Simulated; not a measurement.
# CuO2Ca2Br2, r2SCAN +U: a self-consistent calculation at fixed positions

Program: an electronic-structure code (development build), plane waves with its own PAW datasets. The cell matches entry 2002175 of the Crystallography Open Database, at 1.020 times its volume per atom.

## Input

Lengths are in Å, energies in eV and positions fractional. Keys for the starting density, mixing and convergence are left out.

```yaml
crystal:
  lattice:
    - [-1.94998792, 1.94998792, 8.68763651]
    - [1.94998792, -1.94998792, 8.68763651]
    - [1.94998792, 1.94998792, -8.68763651]
  atoms:
    - { symbol: Cu, position: [0.0, 0.0, 0.0] }
    - { symbol: O, position: [0.5, 0.0, 0.5] }
    - { symbol: O, position: [0.0, 0.5, 0.5] }
    - { symbol: Ca, position: [0.4097, 0.4097, 0.0] }
    - { symbol: Ca, position: [0.5903, 0.5903, 0.0] }
    - { symbol: Br, position: [0.1707, 0.1707, 0.0] }
    - { symbol: Br, position: [0.8293, 0.8293, 0.0] }
kpoints:
  mp_grid: { grid: [5, 5, 6], shift: [0.0, 0.0, 0.5] }
magnetization:
  spin_polarized: true
scf:
  occupations: { method: fermi_dirac }
hamiltonian:
  pseudopotentials: { kind: paw }
  xc: r2scan
  hubbard:
    projectors: all-electron-ortho-atomic
    sites: [{ species: Cu, l: d, u_eff: 1.16 }]
basis:
  ecutwfc: 500
```

## Result

- Free energy: -17007.0652 eV per cell, -2429.5807 eV per atom (its zero depends on the PAW datasets)
- Energy extrapolated to zero smearing: -17007.0507 eV per cell
- Valence electrons: 65
- k-points at the start of the run: 45
- Spin: collinear
- Total spin moment of the cell: about -0.2 μB

Electrons near each atom are the smooth valence density's integral over a sphere (radii in Å: Cu 1.40, O 0.95, Ca 1.40, Br 1.40). The spheres may overlap, only waves up to 11 Å⁻¹ are summed, and the values aren't ionic charges. The spin moments are the program's own, from other spheres that don't overlap.

| Atom | Electrons | Spin moment, μB |
|---|---|---|
| Cu 1 | 19.12 | -0.16 |
| O 2 | 5.71 | -0.02 |
| O 3 | 5.71 | -0.02 |
| Ca 4 | 8.44 | 0.00 |
| Ca 5 | 8.44 | 0.00 |
| Br 6 | 6.13 | 0.00 |
| Br 7 | 6.13 | 0.00 |

Eigenvalues of the Hubbard occupation matrices (spin up; spin down):

- Cu 1 3d: 0.68 0.97 1.00 1.00 1.00; 0.82 0.98 1.00 1.00 1.00

Long-wave Fourier components of the smooth valence density, as its integral over the cell times exp(-iG·r), in electrons:

| h k l | d, Å | Re | Im |
|---|---|---|---|
| 1 1 -1 | 8.688 | 30.7 | 0.00 |
| 2 2 -2 | 4.344 | 14.2 | 0.00 |
| 1 0 -1 | 3.805 | 8.59 | 0.00 |
| 0 1 0 | 3.805 | 8.59 | 0.00 |
| 0 1 -1 | 3.805 | 8.59 | 0.00 |
| 1 0 0 | 3.805 | 8.59 | 0.00 |
| 2 1 -2 | 3.235 | 9.80 | 0.00 |
| 1 2 -2 | 3.235 | 9.80 | 0.00 |
| 2 1 -1 | 3.235 | 9.80 | 0.00 |
| 1 2 -1 | 3.235 | 9.80 | 0.00 |
| 3 3 -3 | 2.896 | 17.8 | 0.00 |
| 1 -1 0 | 2.758 | 20.6 | 0.00 |
| 0 0 1 | 2.758 | 20.6 | 0.00 |
| 1 1 -2 | 2.628 | 7.30 | 0.00 |

This state isn't known to be the ground state.
